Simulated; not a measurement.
# Co4Ga2O8, a composed functional: a self-consistent calculation at fixed positions

Program: an electronic-structure code (development build), plane waves with its own PAW datasets. The cell is a known structure type with other elements put in, at an estimated volume. It was generated, and needn't be a real material.

## Input

Lengths are in Å, energies in eV and positions fractional. Keys for the starting density, mixing and convergence are left out.

```yaml
crystal:
  lattice:
    - [-3.4225487, 3.4225487, 3.15722013]
    - [3.4225487, -3.4225487, 3.15722013]
    - [3.4225487, 3.4225487, -3.15722013]
  atoms:
    - { symbol: Co, position: [0.375, 0.282, 0.407] }
    - { symbol: Co, position: [0.718, 0.125, 0.093] }
    - { symbol: Co, position: [0.875, 0.968, 0.593] }
    - { symbol: Co, position: [0.032, 0.625, 0.907] }
    - { symbol: Ga, position: [0.5, 0.5, 0.0] }
    - { symbol: Ga, position: [0.25, 0.75, 0.5] }
    - { symbol: O, position: [0.6266, 0.4455, 0.7969] }
    - { symbol: O, position: [0.5545, 0.3514, 0.1811] }
    - { symbol: O, position: [0.6486, 0.8297, 0.2031] }
    - { symbol: O, position: [0.1703, 0.3734, 0.8189] }
    - { symbol: O, position: [0.1234, 0.4203, 0.3189] }
    - { symbol: O, position: [0.1955, 0.8766, 0.2969] }
    - { symbol: O, position: [0.1014, 0.8045, 0.6811] }
    - { symbol: O, position: [0.5797, 0.8986, 0.7031] }
kpoints:
  mp_grid: { grid: [4, 4, 4], shift: [0.5, 0.5, 0.5] }
magnetization:
  spin_polarized: false
scf:
  occupations: { method: fermi_dirac }
  lower_state_search: "off"
hamiltonian:
  pseudopotentials: { kind: paw }
  xc: { exchange: { rpw86: 0.13, b88: 0.87 }, correlation: pbe }
basis:
  ecutwfc: 420
```

## Result

- Free energy: -32671.0938 eV per cell, -2333.6496 eV per atom (its zero depends on the PAW datasets)
- Energy extrapolated to zero smearing: -32670.7682 eV per cell
- Valence electrons: 142
- k-points at the start of the run: 11
- Spin: not polarised

Electrons near each atom are the smooth valence density's integral over a sphere (radii in Å: Co 1.39, Ga 1.40, O 0.95). The spheres may overlap, only waves up to 11 Å⁻¹ are summed, and the values aren't ionic charges.

| Atom | Electrons |
|---|---|
| Co 1 | 16.97 |
| Co 2 | 16.97 |
| Co 3 | 16.97 |
| Co 4 | 16.97 |
| Ga 5 | 17.17 |
| Ga 6 | 17.17 |
| O 7 | 5.89 |
| O 8 | 5.89 |
| O 9 | 5.89 |
| O 10 | 5.89 |
| O 11 | 5.89 |
| O 12 | 5.89 |
| O 13 | 5.89 |
| O 14 | 5.89 |

Long-wave Fourier components of the smooth valence density, as its integral over the cell times exp(-iG·r), in electrons:

| h k l | d, Å | Re | Im |
|---|---|---|---|
| 0 1 0 | 4.641 | -3.52 | 3.52 |
| 0 1 -1 | 4.641 | -3.52 | -3.52 |
| 1 0 0 | 4.641 | -3.52 | -3.52 |
| 1 0 -1 | 4.641 | -3.52 | 3.52 |
| 1 -1 -1 | 3.422 | -12.9 | 0.00 |
| 1 -1 1 | 3.422 | -12.9 | 0.00 |
| 0 1 1 | 2.755 | -37.6 | -8.08 |
| 0 1 -2 | 2.755 | -8.08 | 37.6 |
| 1 0 1 | 2.755 | -8.08 | 37.6 |
| 1 0 -2 | 2.755 | -37.6 | -8.08 |
| 1 -2 0 | 2.755 | -8.08 | 37.6 |
| 1 -2 1 | 2.755 | -37.6 | -8.08 |
| 2 -1 0 | 2.755 | -37.6 | 8.08 |
| 2 -1 -1 | 2.755 | -8.08 | -37.6 |

This state isn't known to be the ground state.
